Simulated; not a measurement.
# KF3V, r2SCAN0: a self-consistent calculation at fixed positions

Program: an electronic-structure code (development build), plane waves with its own PAW datasets. The cell is a known structure type with other elements put in, then strained and with its atoms displaced. It was generated, and needn't be a real material.

## Input

Lengths are in Å, energies in eV and positions fractional. Keys for the starting density, mixing and convergence are left out.

```yaml
crystal:
  lattice:
    - [4.051864, 0.083568, 0.003088]
    - [0.083568, 3.970123, -0.034294]
    - [0.003088, -0.034294, 4.10514]
  atoms:
    - { symbol: K, position: [0.033533, 0.992402, 0.001816] }
    - { symbol: F, position: [0.469102, 0.490224, 0.020511] }
    - { symbol: F, position: [0.97743, 0.505717, 0.535554] }
    - { symbol: F, position: [0.502858, 0.033086, 0.499094] }
    - { symbol: V, position: [0.498457, 0.492758, 0.504619], spin: 2.0 }
kpoints:
  mp_grid: { grid: [3, 3, 3], shift: [0, 0, 0] }
magnetization:
  spin_polarized: true
scf:
  occupations: { method: cold, width: 0.025 }
hamiltonian:
  pseudopotentials: { kind: paw }
  xc: r2scan0
basis:
  ecutwfc: 500
```

## Result

The hybrid ran on the mesh above. Its free energy and density were then corrected to a 5×5×5 mesh, by adding the change that an r2SCAN run showed between the two meshes.

- Free energy: -6893.1024 eV per cell, -1378.6205 eV per atom (its zero depends on the PAW datasets)
- Valence electrons: 43
- k-points at the start of the run: 14
- Spin: collinear
- Total spin moment of the cell: about 3.0 μB

Electrons near each atom are the smooth valence density's integral over a sphere (radii in Å: K 1.40, F 0.96, V 1.40). The spheres may overlap, only waves up to 11 Å⁻¹ are summed, and the values aren't ionic charges. The spin moments are the program's own, from other spheres that don't overlap.

| Atom | Electrons | Spin moment, μB |
|---|---|---|
| K 1 | 7.85 | 0.00 |
| F 2 | 6.81 | 0.03 |
| F 3 | 6.82 | 0.03 |
| F 4 | 6.85 | 0.04 |
| V 5 | 12.80 | 2.04 |

Long-wave Fourier components of the smooth valence density, as its integral over the cell times exp(-iG·r), in electrons:

| h k l | d, Å | Re | Im |
|---|---|---|---|
| 0 0 1 | 4.105 | -9.76 | 0.77 |
| 1 0 0 | 4.049 | -9.92 | -1.63 |
| 0 1 0 | 3.967 | -9.91 | -1.59 |
| 1 1 0 | 2.895 | 7.56 | 1.69 |
| 1 0 1 | 2.886 | 7.54 | -1.21 |
| 1 0 -1 | 2.880 | 8.14 | -4.47 |
| 0 1 -1 | 2.877 | 7.70 | 2.03 |
| 0 1 1 | 2.829 | 7.41 | 0.37 |
| 1 -1 0 | 2.776 | 7.30 | -2.73 |
| 1 1 -1 | 2.378 | 10.4 | 1.06 |
| 1 1 1 | 2.353 | 10.8 | -1.85 |
| 1 -1 1 | 2.314 | 10.6 | 0.17 |
| 1 -1 -1 | 2.286 | 9.98 | 3.00 |
| 0 0 2 | 2.052 | 21.0 | -3.23 |

This state isn't known to be the ground state. A hybrid can settle in a wrong state on a partly filled d or f shell, so these values are doubtful.
